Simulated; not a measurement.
# Ca2Ni2N2, PBEsol: a self-consistent calculation at fixed positions

Program: an electronic-structure code (development build), plane waves with its own PAW datasets. The cell is strained, with displaced atoms. It was generated, and needn't be a real material.

## Input

Lengths are in Å, energies in eV and positions fractional. Keys for the starting density, mixing and convergence are left out.

```yaml
crystal:
  lattice:
    - [3.644048, -0.00464, -0.093166]
    - [-0.00464, 3.661609, -0.024074]
    - [-0.182372, -0.047125, 7.305826]
  atoms:
    - { symbol: Ca, position: [0.027761, 0.946799, 0.28768] }
    - { symbol: Ca, position: [0.041991, 0.009622, 0.743587] }
    - { symbol: Ni, position: [0.525943, 0.50772, 0.990322], spin: 2, spin_axis: [-0.02495, -0.00645, 0.99967] }
    - { symbol: Ni, position: [0.548334, 0.485564, 0.508974], spin: -2, spin_axis: [-0.02495, -0.00645, 0.99967] }
    - { symbol: "N", position: [0.001118, 0.510946, 0.023505] }
    - { symbol: "N", position: [0.4713, 0.941765, 0.466892] }
kpoints:
  mp_grid: { grid: [5, 5, 3], shift: [0.0, 0.0, 0.0] }
magnetization:
  noncollinear: true
  spin_orbit: false
scf:
  occupations: { method: fermi_dirac, width: 0.0213 }
hamiltonian:
  pseudopotentials: { kind: paw }
  xc: pbesol
basis:
  ecutwfc: 420
```

## Result

- Free energy: -15956.8008 eV per cell, -2659.4668 eV per atom (its zero depends on the PAW datasets)
- Energy extrapolated to zero smearing: -15956.7986 eV per cell
- Valence electrons: 66
- k-points at the start of the run: 38
- Spin: spinor wavefunctions
- Total spin moment of the cell: about (0.0, 0.0, -0.4) μB

Electrons near each atom are the smooth valence density's integral over a sphere (radii in Å: Ca 1.40, Ni 1.38, N 1.02). The spheres may overlap, only waves up to 11 Å⁻¹ are summed, and the values aren't ionic charges. The spin moments are the program's own, under a smooth weight round each atom that overlaps its neighbours', so an atom can show some of a neighbour's spin and they needn't add up to the total.

| Atom | Electrons | Spin moment (x, y, z), μB |
|---|---|---|
| Ca 1 | 8.80 | 0.00, 0.00, -0.02 |
| Ca 2 | 8.47 | 0.00, 0.00, 0.01 |
| Ni 3 | 18.11 | -0.01, 0.00, 0.19 |
| Ni 4 | 18.13 | 0.01, 0.00, -0.50 |
| N 5 | 4.81 | 0.00, 0.00, 0.10 |
| N 6 | 4.96 | 0.01, 0.00, -0.25 |

Long-wave Fourier components of the smooth valence density, as its integral over the cell times exp(-iG·r), in electrons:

| h k l | d, Å | Re | Im |
|---|---|---|---|
| 0 0 1 | 7.298 | -2.39 | 0.55 |
| 0 1 0 | 3.661 | -16.9 | 2.85 |
| 0 0 2 | 3.649 | 24.3 | 3.07 |
| 1 0 0 | 3.641 | -15.8 | 3.27 |
| 1 0 -1 | 3.326 | 5.04 | 0.44 |
| 0 1 -1 | 3.290 | -11.2 | 1.92 |
| 0 1 1 | 3.256 | -5.83 | -1.01 |
| 1 0 1 | 3.194 | 4.95 | -2.38 |
| 1 0 -2 | 2.645 | -34.2 | 7.76 |
| 0 1 -2 | 2.602 | -32.8 | -4.14 |
| 1 -1 0 | 2.586 | 27.4 | -9.32 |
| 1 1 0 | 2.578 | 28.6 | -7.41 |
| 0 1 2 | 2.568 | -35.2 | 3.08 |
| 1 0 2 | 2.515 | -31.6 | 6.71 |

This state isn't known to be the ground state.
